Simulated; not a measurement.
# Ca2Sb4Se8, r2SCAN: a self-consistent calculation at fixed positions

Program: an electronic-structure code (development build), plane waves with its own PAW datasets. The cell is a known structure type with other elements put in, then strained and with its atoms displaced. It was generated, and needn't be a real material.

## Input

Lengths are in Å, energies in eV and positions fractional. Keys for the starting density, mixing and convergence are left out.

```yaml
crystal:
  lattice:
    - [-0.121975, 5.833731, 5.614583]
    - [5.438604, 0.032518, 5.46009]
    - [5.572507, 5.813141, -0.101385]
  atoms:
    - { symbol: Ca, position: [0.004528, 0.990471, 0.993491] }
    - { symbol: Ca, position: [0.249928, 0.262868, 0.236716] }
    - { symbol: Sb, position: [0.630924, 0.615479, 0.631872] }
    - { symbol: Sb, position: [0.12131, 0.631749, 0.611883] }
    - { symbol: Sb, position: [0.626254, 0.627433, 0.115811] }
    - { symbol: Sb, position: [0.650326, 0.136006, 0.621205] }
    - { symbol: Se, position: [0.421798, 0.370967, 0.386102] }
    - { symbol: Se, position: [0.425286, 0.871747, 0.835336] }
    - { symbol: Se, position: [0.390257, 0.408279, 0.819613] }
    - { symbol: Se, position: [0.874169, 0.422486, 0.844901] }
    - { symbol: Se, position: [0.839697, 0.412201, 0.371934] }
    - { symbol: Se, position: [0.865501, 0.843455, 0.848614] }
    - { symbol: Se, position: [0.384991, 0.82129, 0.377789] }
    - { symbol: Se, position: [0.866422, 0.866717, 0.423478] }
kpoints:
  mp_grid: { grid: [3, 3, 3], shift: [0.5, 0.5, 0.5] }
magnetization:
  spin_polarized: false
scf:
  occupations: { method: gaussian, width: 0.1518 }
  lower_state_search: "off"
hamiltonian:
  pseudopotentials: { kind: paw }
  xc: r2scan
basis:
  ecutwfc: 500
```

## Result

- Free energy: -73470.0117 eV per cell, -5247.8580 eV per atom (its zero depends on the PAW datasets)
- Energy extrapolated to zero smearing: -73470.0095 eV per cell
- Valence electrons: 208
- k-points at the start of the run: 14
- Spin: not polarised

Electrons near each atom are the smooth valence density's integral over a sphere (radii in Å: Ca 1.40, Sb 1.40, Se 1.40). The spheres may overlap, only waves up to 11 Å⁻¹ are summed, and the values aren't ionic charges.

| Atom | Electrons |
|---|---|
| Ca 1 | 8.45 |
| Ca 2 | 8.47 |
| Sb 3 | 13.19 |
| Sb 4 | 13.24 |
| Sb 5 | 13.16 |
| Sb 6 | 13.17 |
| Se 7 | 15.23 |
| Se 8 | 15.20 |
| Se 9 | 15.27 |
| Se 10 | 15.28 |
| Se 11 | 15.26 |
| Se 12 | 15.36 |
| Se 13 | 15.24 |
| Se 14 | 15.26 |

Long-wave Fourier components of the smooth valence density, as its integral over the cell times exp(-iG·r), in electrons:

| h k l | d, Å | Re | Im |
|---|---|---|---|
| 1 0 0 | 6.642 | -18.5 | 23.8 |
| 0 0 1 | 6.611 | -23.7 | 23.1 |
| 1 1 1 | 6.446 | -24.5 | -23.2 |
| 0 1 0 | 6.397 | -24.5 | 23.4 |
| 1 0 1 | 5.807 | -1.85 | -0.74 |
| 1 1 0 | 5.583 | 1.41 | 0.58 |
| 0 1 1 | 5.562 | -3.16 | 0.36 |
| 2 1 1 | 4.044 | 17.6 | -1.56 |
| 1 0 -1 | 4.034 | 17.2 | -3.43 |
| 1 1 2 | 4.022 | 18.4 | 6.99 |
| 1 -1 0 | 4.012 | 16.3 | -5.30 |
| 0 1 -1 | 4.006 | 17.7 | -0.07 |
| 1 2 1 | 3.853 | 19.1 | -9.43 |
| 2 0 1 | 3.497 | 13.4 | 12.7 |

This state isn't known to be the ground state.
